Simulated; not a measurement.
# AuNaBa4O8, PBE: a self-consistent calculation at fixed positions

Program: an electronic-structure code (development build), plane waves with its own PAW datasets. The cell is strained, with displaced atoms. It was generated, and needn't be a real material.

## Input

Lengths are in Å, energies in eV and positions fractional. Keys for the starting density, mixing and convergence are left out.

```yaml
crystal:
  lattice:
    - [-0.050766, 5.820893, -0.057932]
    - [5.757944, -0.050766, -0.041616]
    - [2.907516, 2.960133, -7.558129]
  atoms:
    - { symbol: Au, position: [0.002334, 0.992231, 0.999995] }
    - { symbol: Na, position: [0.497978, 0.494749, 0.00255] }
    - { symbol: Ba, position: [0.621192, 0.128336, 0.761257] }
    - { symbol: Ba, position: [0.108418, 0.606944, 0.769271] }
    - { symbol: Ba, position: [0.380746, 0.886809, 0.238751] }
    - { symbol: Ba, position: [0.884217, 0.388362, 0.229969] }
    - { symbol: O, position: [0.34916, 0.349502, 0.301716] }
    - { symbol: O, position: [0.651738, 0.652026, 0.698914] }
    - { symbol: O, position: [0.258941, 0.246212, 0.488415] }
    - { symbol: O, position: [0.749467, 0.750754, 0.504281] }
    - { symbol: O, position: [0.236661, 0.234794, 0.99898] }
    - { symbol: O, position: [0.237358, 0.760818, 0.003104] }
    - { symbol: O, position: [0.759941, 0.761719, 0.002312] }
    - { symbol: O, position: [0.754827, 0.232842, 0.002132] }
kpoints:
  mp_grid: { grid: [4, 4, 3], shift: [0.0, 0.0, 0.0] }
magnetization:
  spin_polarized: false
scf:
  occupations: { method: fermi_dirac }
  lower_state_search: "off"
hamiltonian:
  pseudopotentials: { kind: paw }
  xc: pbe
basis:
  ecutwfc: 420
```

## Result

- Free energy: -42975.9834 eV per cell, -3069.7131 eV per atom (its zero depends on the PAW datasets)
- Energy extrapolated to zero smearing: -42975.9809 eV per cell
- Valence electrons: 116
- k-points at the start of the run: 26
- Spin: not polarised

Electrons near each atom are the smooth valence density's integral over a sphere (radii in Å: Au 1.40, Na 1.40, Ba 1.40, O 0.95). The spheres may overlap, only waves up to 11 Å⁻¹ are summed, and the values aren't ionic charges.

| Atom | Electrons |
|---|---|
| Au 1 | 18.65 |
| Na 2 | 8.86 |
| Ba 3 | 7.39 |
| Ba 4 | 7.40 |
| Ba 5 | 7.39 |
| Ba 6 | 7.41 |
| O 7 | 5.75 |
| O 8 | 5.67 |
| O 9 | 5.67 |
| O 10 | 5.58 |
| O 11 | 5.72 |
| O 12 | 5.71 |
| O 13 | 5.73 |
| O 14 | 5.69 |

Long-wave Fourier components of the smooth valence density, as its integral over the cell times exp(-iG·r), in electrons:

| h k l | d, Å | Re | Im |
|---|---|---|---|
| 0 0 1 | 7.507 | 37.0 | -0.64 |
| 1 0 1 | 5.463 | 2.74 | 0.15 |
| 0 1 1 | 5.402 | 2.91 | 0.02 |
| 1 0 0 | 5.389 | 3.02 | 0.03 |
| 0 1 0 | 5.349 | 2.87 | -0.05 |
| 1 -1 0 | 4.129 | 21.1 | -2.01 |
| 1 1 1 | 4.057 | 21.2 | 0.92 |
| 1 0 2 | 3.833 | 18.6 | -0.29 |
| 0 1 2 | 3.805 | 18.9 | 1.02 |
| 1 0 -1 | 3.757 | 18.7 | -0.56 |
| 0 0 2 | 3.753 | 24.2 | -0.22 |
| 0 1 -1 | 3.750 | 16.8 | 0.64 |
| 1 -1 1 | 3.624 | 5.55 | -0.91 |
| 1 -1 -1 | 3.612 | 5.88 | -0.52 |

This state isn't known to be the ground state.
